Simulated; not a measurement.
# Ru4S8, a composed functional: a self-consistent calculation at fixed positions

Program: an electronic-structure code (development build), plane waves with its own PAW datasets. The cell is a known structure type with other elements put in, then strained and with its atoms displaced. It was generated, and needn't be a real material.

## Input

Lengths are in Å, energies in eV and positions fractional. Keys for the starting density, mixing and convergence are left out.

```yaml
crystal:
  lattice:
    - [5.65799, -0.131537, -0.041342]
    - [-0.131537, 5.48228, 0.020421]
    - [-0.041342, 0.020421, 5.449577]
  atoms:
    - { symbol: Ru, position: [0.992719, 0.981646, 0.012504] }
    - { symbol: Ru, position: [0.488834, 0.982726, 0.506595] }
    - { symbol: Ru, position: [0.50241, 0.495535, 0.014385] }
    - { symbol: Ru, position: [0.008545, 0.494292, 0.492981] }
    - { symbol: S, position: [0.374193, 0.372611, 0.391944] }
    - { symbol: S, position: [0.111909, 0.612098, 0.872494] }
    - { symbol: S, position: [0.89767, 0.138107, 0.626131] }
    - { symbol: S, position: [0.622183, 0.885793, 0.125683] }
    - { symbol: S, position: [0.622817, 0.606294, 0.633858] }
    - { symbol: S, position: [0.887318, 0.387769, 0.109592] }
    - { symbol: S, position: [0.127079, 0.884916, 0.382597] }
    - { symbol: S, position: [0.394846, 0.120934, 0.883864] }
kpoints:
  mp_grid: { grid: [3, 4, 4], shift: [0.5, 0.5, 0.5] }
magnetization:
  spin_polarized: false
scf:
  occupations: { method: fermi_dirac }
  lower_state_search: "off"
hamiltonian:
  pseudopotentials: { kind: paw }
  xc:
    exchange: { pbe: { weight: 1.0, kappa: 1.066, mu: 0.1309 } }
    correlation: pbe
basis:
  ecutwfc: 420
```

## Result

- Free energy: -30344.0951 eV per cell, -2528.6746 eV per atom (its zero depends on the PAW datasets)
- Energy extrapolated to zero smearing: -30344.0766 eV per cell
- Valence electrons: 112
- k-points at the start of the run: 24
- Spin: not polarised

Electrons near each atom are the smooth valence density's integral over a sphere (radii in Å: Ru 1.40, S 1.32). The spheres may overlap, only waves up to 11 Å⁻¹ are summed, and the values aren't ionic charges.

| Atom | Electrons |
|---|---|
| Ru 1 | 15.75 |
| Ru 2 | 15.76 |
| Ru 3 | 15.80 |
| Ru 4 | 15.98 |
| S 5 | 5.69 |
| S 6 | 5.73 |
| S 7 | 5.69 |
| S 8 | 5.76 |
| S 9 | 5.63 |
| S 10 | 5.71 |
| S 11 | 5.83 |
| S 12 | 5.68 |

Long-wave Fourier components of the smooth valence density, as its integral over the cell times exp(-iG·r), in electrons:

| h k l | d, Å | Re | Im |
|---|---|---|---|
| 1 0 0 | 5.653 | 0.42 | -1.07 |
| 0 1 0 | 5.478 | -0.70 | 1.12 |
| 0 0 1 | 5.449 | 0.05 | -1.44 |
| 1 -1 0 | 4.030 | -0.45 | -0.22 |
| 1 0 -1 | 3.952 | 0.13 | 3.87 |
| 1 0 1 | 3.895 | -0.44 | 2.51 |
| 0 1 1 | 3.877 | 0.51 | 0.55 |
| 0 1 -1 | 3.850 | -0.45 | 0.44 |
| 1 1 0 | 3.844 | -0.74 | -0.35 |
| 1 -1 -1 | 3.264 | 32.2 | -0.60 |
| 1 -1 1 | 3.216 | 32.0 | -3.98 |
| 1 1 -1 | 3.149 | 30.7 | 4.94 |
| 1 1 1 | 3.134 | 31.6 | 2.50 |
| 2 0 0 | 2.826 | 38.4 | 0.72 |

This state isn't known to be the ground state.
